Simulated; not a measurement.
# Mn2As2Rb2, PBE: a self-consistent calculation at fixed positions

Program: an electronic-structure code (development build), plane waves with its own PAW datasets. The cell is a known structure type with other elements put in, then strained and with its atoms displaced. It was generated, and needn't be a real material.

## Input

Lengths are in Å, energies in eV and positions fractional. Keys for the starting density, mixing and convergence are left out.

```yaml
crystal:
  lattice:
    - [4.363849, -0.062392, 0.006707]
    - [-0.062392, 4.333035, -0.049871]
    - [0.012507, -0.092996, 8.001486]
  atoms:
    - { symbol: Mn, position: [0.999822, 0.988866, 0.996726] }
    - { symbol: Mn, position: [0.51063, 0.503545, 0.000685] }
    - { symbol: As, position: [0.993045, 0.498104, 0.160362] }
    - { symbol: As, position: [0.487122, 0.972639, 0.825266] }
    - { symbol: Rb, position: [0.985711, 0.494379, 0.651522] }
    - { symbol: Rb, position: [0.503008, 0.990827, 0.35456] }
kpoints:
  mp_grid: { grid: [4, 4, 3], shift: [0.0, 0.5, 0.5] }
magnetization:
  spin_polarized: false
scf:
  occupations: { method: gaussian, width: 0.2894 }
  lower_state_search: "off"
hamiltonian:
  pseudopotentials: { kind: paw }
  xc: pbe
basis:
  ecutwfc: 420
```

## Result

- Free energy: -24044.3130 eV per cell, -4007.3855 eV per atom (its zero depends on the PAW datasets)
- Energy extrapolated to zero smearing: -24044.1098 eV per cell
- Valence electrons: 78
- k-points at the start of the run: 24
- Spin: not polarised

Electrons near each atom are the smooth valence density's integral over a sphere (radii in Å: Mn 1.40, As 1.40, Rb 1.40). The spheres may overlap, only waves up to 11 Å⁻¹ are summed, and the values aren't ionic charges.

| Atom | Electrons |
|---|---|
| Mn 1 | 14.34 |
| Mn 2 | 14.34 |
| As 3 | 14.17 |
| As 4 | 14.12 |
| Rb 5 | 7.50 |
| Rb 6 | 7.50 |

Long-wave Fourier components of the smooth valence density, as its integral over the cell times exp(-iG·r), in electrons:

| h k l | d, Å | Re | Im |
|---|---|---|---|
| 0 0 1 | 8.000 | 33.1 | 1.05 |
| 1 0 0 | 4.362 | 0.03 | 1.05 |
| 0 1 0 | 4.331 | -0.21 | 3.24 |
| 0 0 2 | 4.000 | 8.52 | -0.59 |
| 0 1 -1 | 3.846 | 0.32 | -9.82 |
| 1 0 1 | 3.834 | 2.08 | -10.9 |
| 1 0 -1 | 3.826 | 0.17 | 11.5 |
| 0 1 1 | 3.772 | -2.66 | 13.5 |
| 1 -1 0 | 3.119 | -8.17 | -0.50 |
| 1 1 0 | 3.030 | -7.57 | -4.01 |
| 0 1 -2 | 2.973 | 0.69 | -25.3 |
| 1 0 2 | 2.952 | 2.57 | -23.3 |
| 1 0 -2 | 2.944 | -0.07 | 25.0 |
| 1 -1 1 | 2.924 | 14.9 | -1.32 |

This state isn't known to be the ground state.
